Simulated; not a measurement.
# Ga2Na2Fe4K4, PBE: a self-consistent calculation at fixed positions

Program: an electronic-structure code (development build), plane waves with its own PAW datasets. The cell is a known structure type with other elements put in, at an estimated volume. It was generated, and needn't be a real material.

## Input

Lengths are in Å, energies in eV and positions fractional. Keys for the starting density, mixing and convergence are left out.

```yaml
crystal:
  lattice:
    - [0.0, 0.0, 6.393794]
    - [6.548932, 0.0, 0.0]
    - [3.274466, 7.201918, -3.196897]
  atoms:
    - { symbol: Ga, position: [0.75, 0.5, 0.0] }
    - { symbol: Ga, position: [0.25, 0.5, 0.0] }
    - { symbol: Na, position: [0.25, 0.0, 0.0] }
    - { symbol: Na, position: [0.75, 0.0, 0.0] }
    - { symbol: Fe, position: [0.59463, 0.60684, 0.18926] }
    - { symbol: Fe, position: [0.40537, 0.39316, 0.81074] }
    - { symbol: Fe, position: [0.90537, 0.7961, 0.81074] }
    - { symbol: Fe, position: [0.09463, 0.2039, 0.18926] }
    - { symbol: K, position: [0.82584, 0.41583, 0.65168] }
    - { symbol: K, position: [0.17416, 0.58417, 0.34832] }
    - { symbol: K, position: [0.67416, 0.06751, 0.34832] }
    - { symbol: K, position: [0.32584, 0.93249, 0.65168] }
kpoints:
  mp_grid: { grid: [3, 3, 3], shift: [0.0, 0.0, 0.5] }
magnetization:
  spin_polarized: false
scf:
  occupations: { method: fermi_dirac }
  lower_state_search: "off"
hamiltonian:
  pseudopotentials: { kind: paw }
  xc: pbe
basis:
  ecutwfc: 420
```

## Result

- Free energy: -34599.1109 eV per cell, -2883.2592 eV per atom (its zero depends on the PAW datasets)
- Energy extrapolated to zero smearing: -34598.4845 eV per cell
- Valence electrons: 144
- k-points at the start of the run: 8
- Spin: not polarised

Electrons near each atom are the smooth valence density's integral over a sphere (radii in Å: Ga 1.40, Na 1.40, Fe 1.40, K 1.40). The spheres may overlap, only waves up to 11 Å⁻¹ are summed, and the values aren't ionic charges.

| Atom | Electrons |
|---|---|
| Ga 1 | 12.14 |
| Ga 2 | 12.14 |
| Na 3 | 8.41 |
| Na 4 | 8.41 |
| Fe 5 | 15.33 |
| Fe 6 | 15.33 |
| Fe 7 | 15.33 |
| Fe 8 | 15.33 |
| K 9 | 7.87 |
| K 10 | 7.87 |
| K 11 | 7.87 |
| K 12 | 7.87 |

Long-wave Fourier components of the smooth valence density, as its integral over the cell times exp(-iG·r), in electrons:

| h k l | d, Å | Re | Im |
|---|---|---|---|
| 0 0 1 | 7.202 | 45.1 | 0.00 |
| 0 1 0 | 5.962 | -21.0 | 0.00 |
| 0 1 1 | 5.962 | -21.0 | 0.00 |
| 0 1 2 | 3.872 | -3.85 | 0.00 |
| 0 1 -1 | 3.872 | -3.85 | 0.00 |
| 1 1 1 | 3.862 | -25.9 | 0.00 |
| 1 1 -1 | 3.862 | 25.9 | 0.00 |
| 1 -1 0 | 3.862 | 25.9 | 0.00 |
| 1 -1 -2 | 3.862 | -25.9 | 0.00 |
| 0 0 2 | 3.601 | -9.79 | 0.00 |
| 0 2 1 | 3.275 | -28.0 | 0.00 |
| 2 0 -1 | 3.197 | 36.3 | 0.00 |
| 0 2 0 | 2.981 | 28.8 | 0.00 |
| 0 2 2 | 2.981 | 28.8 | 0.00 |

This state isn't known to be the ground state.
